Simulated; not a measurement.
# Y2Fe2O6, r2SCAN +U: a self-consistent calculation at fixed positions

Program: an electronic-structure code (development build), plane waves with its own PAW datasets. The cell is a known structure type with other elements put in, then strained and with its atoms displaced. It was generated, and needn't be a real material.

## Input

Lengths are in Å, energies in eV and positions fractional. Keys for the starting density, mixing and convergence are left out.

```yaml
crystal:
  lattice:
    - [2.672066, 1.567356, 4.345218]
    - [-2.71151, 1.576443, 4.36632]
    - [-0.011852, -3.144536, 4.356031]
  atoms:
    - { symbol: "Y", position: [0.240011, 0.263585, 0.247506], spin: 0.0 }
    - { symbol: "Y", position: [0.759257, 0.734622, 0.745825], spin: 0.0 }
    - { symbol: Fe, position: [0.970938, 0.02431, 0.996409], spin: 4.0 }
    - { symbol: Fe, position: [0.499608, 0.501229, 0.47552], spin: -4.0 }
    - { symbol: O, position: [0.277924, 0.186029, 0.761615], spin: 0.0 }
    - { symbol: O, position: [0.734583, 0.323196, 0.201268], spin: 0.0 }
    - { symbol: O, position: [0.190473, 0.739481, 0.327201], spin: 0.0 }
    - { symbol: O, position: [0.685635, 0.822039, 0.213501], spin: 0.0 }
    - { symbol: O, position: [0.228449, 0.68921, 0.822065], spin: 0.0 }
    - { symbol: O, position: [0.844103, 0.239225, 0.676204], spin: 0.0 }
kpoints:
  mp_grid: { grid: [4, 4, 4], shift: [0.5, 0.0, 0.0] }
magnetization:
  spin_polarized: true
scf:
  occupations: { method: fermi_dirac }
hamiltonian:
  pseudopotentials: { kind: paw }
  xc: r2scan
  hubbard:
    projectors: all-electron-ortho-atomic
    sites: [{ species: Fe, l: d, u: 4.38, j: 0.85 }]
basis:
  ecutwfc: 500
```

## Result

- Free energy: -20109.8771 eV per cell, -2010.9877 eV per atom (its zero depends on the PAW datasets)
- Energy extrapolated to zero smearing: -20109.8771 eV per cell
- Valence electrons: 90
- k-points at the start of the run: 32
- Spin: collinear
- Total spin moment of the cell: about 0.0 μB

Electrons near each atom are the smooth valence density's integral over a sphere (radii in Å: Y 1.40, Fe 1.40, O 0.95). The spheres may overlap, only waves up to 11 Å⁻¹ are summed, and the values aren't ionic charges. The spin moments are the program's own, from other spheres that don't overlap.

| Atom | Electrons | Spin moment, μB |
|---|---|---|
| Y 1 | 8.78 | 0.00 |
| Y 2 | 8.70 | 0.00 |
| Fe 3 | 16.88 | 3.72 |
| Fe 4 | 16.71 | -3.67 |
| O 5 | 5.79 | 0.02 |
| O 6 | 5.89 | -0.03 |
| O 7 | 5.83 | -0.07 |
| O 8 | 5.81 | 0.00 |
| O 9 | 5.76 | 0.02 |
| O 10 | 5.84 | 0.06 |

Long-wave Fourier components of the smooth valence density, as the integral over the cell of the density times exp(-iG·r), in electrons:

| h k l | d, Å | Re | Im |
|---|---|---|---|
| 0 0 1 | 4.436 | 0.77 | -1.80 |
| 0 1 0 | 4.417 | -1.42 | -1.82 |
| 1 0 0 | 4.387 | 2.79 | 1.37 |
| 1 1 1 | 4.356 | -0.09 | -1.21 |
| 1 1 0 | 3.824 | 20.1 | -0.34 |
| 0 1 1 | 3.811 | 20.5 | 2.04 |
| 1 0 1 | 3.794 | 20.0 | 7.59 |
| 0 1 -1 | 2.719 | 21.3 | -3.30 |
| 1 0 -1 | 2.711 | 18.7 | -2.34 |
| 1 -1 0 | 2.692 | 20.6 | 4.52 |
| 1 2 1 | 2.688 | 23.2 | 0.02 |
| 1 1 2 | 2.686 | 22.1 | 7.41 |
| 2 1 1 | 2.668 | 22.8 | 4.24 |
| 1 1 -1 | 2.321 | -2.91 | 2.57 |

This state isn't known to be the ground state.
